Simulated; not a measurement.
# Eu8As6, PBE: a self-consistent calculation at fixed positions

Program: an electronic-structure code (development build), plane waves with its own PAW datasets. The cell is strained, with displaced atoms. It was generated, and needn't be a real material.

## Input

Lengths are in Å, energies in eV and positions fractional. Keys for the starting density, mixing and convergence are left out.

```yaml
crystal:
  lattice:
    - [-4.419517, 4.514961, 4.407908]
    - [4.487555, -4.590945, 4.551931]
    - [4.534123, 4.705551, -4.483892]
  atoms:
    - { symbol: Eu, position: [0.104575, 0.112386, 0.074916] }
    - { symbol: Eu, position: [0.835878, 0.504945, 0.987246] }
    - { symbol: Eu, position: [0.527102, 0.010199, 0.381545] }
    - { symbol: Eu, position: [0.989931, 0.869118, 0.48664] }
    - { symbol: Eu, position: [0.32345, 0.467871, 0.989706] }
    - { symbol: Eu, position: [0.628394, 0.588554, 0.601968] }
    - { symbol: Eu, position: [0.031628, 0.39224, 0.515886] }
    - { symbol: Eu, position: [0.501474, 0.996093, 0.873609] }
    - { symbol: As, position: [0.252328, 0.601228, 0.361996] }
    - { symbol: As, position: [0.390872, 0.293433, 0.661284] }
    - { symbol: As, position: [0.775083, 0.868632, 0.128302] }
    - { symbol: As, position: [0.176359, 0.766079, 0.879492] }
    - { symbol: As, position: [0.619635, 0.398068, 0.276674] }
    - { symbol: As, position: [0.906039, 0.134994, 0.739445] }
kpoints:
  mp_grid: { grid: [3, 3, 3], shift: [0.0, 0.0, 0.5] }
magnetization:
  spin_polarized: false
scf:
  occupations: { method: fermi_dirac }
  lower_state_search: "off"
hamiltonian:
  pseudopotentials: { kind: paw }
  xc: pbe
basis:
  ecutwfc: 420
```

## Result

- Free energy: -99231.5069 eV per cell, -7087.9648 eV per atom (its zero depends on the PAW datasets)
- Energy extrapolated to zero smearing: -99228.2145 eV per cell
- Valence electrons: 226
- k-points at the start of the run: 14
- Spin: not polarised

Electrons near each atom are the smooth valence density's integral over a sphere (radii in Å: Eu 1.40, As 1.40). The spheres may overlap, only waves up to 11 Å⁻¹ are summed, and the values aren't ionic charges.

| Atom | Electrons |
|---|---|
| Eu 1 | 14.83 |
| Eu 2 | 14.76 |
| Eu 3 | 14.71 |
| Eu 4 | 14.80 |
| Eu 5 | 14.85 |
| Eu 6 | 14.96 |
| Eu 7 | 14.79 |
| Eu 8 | 14.81 |
| As 9 | 14.11 |
| As 10 | 14.20 |
| As 11 | 14.14 |
| As 12 | 14.23 |
| As 13 | 14.26 |
| As 14 | 14.28 |

Long-wave Fourier components of the smooth valence density, as its integral over the cell times exp(-iG·r), in electrons:

| h k l | d, Å | Re | Im |
|---|---|---|---|
| 0 0 1 | 6.529 | 0.98 | 5.90 |
| 0 1 -1 | 6.479 | 0.07 | -0.51 |
| 0 1 0 | 6.405 | -8.50 | -3.11 |
| 1 0 0 | 6.370 | 1.20 | -2.41 |
| 1 -1 0 | 6.366 | 10.1 | 2.70 |
| 1 0 -1 | 6.307 | -4.59 | -8.37 |
| 1 -1 1 | 4.609 | 1.03 | -2.85 |
| 1 -1 -1 | 4.509 | 0.46 | 0.30 |
| 1 1 -1 | 4.479 | -11.1 | -8.82 |
| 0 1 -2 | 3.775 | 4.43 | 7.92 |
| 1 0 1 | 3.751 | 11.1 | 0.34 |
| 0 1 1 | 3.731 | 17.4 | 7.29 |
| 1 -2 1 | 3.731 | -7.34 | -7.21 |
| 1 0 -2 | 3.713 | 3.61 | 2.00 |

This state isn't known to be the ground state.
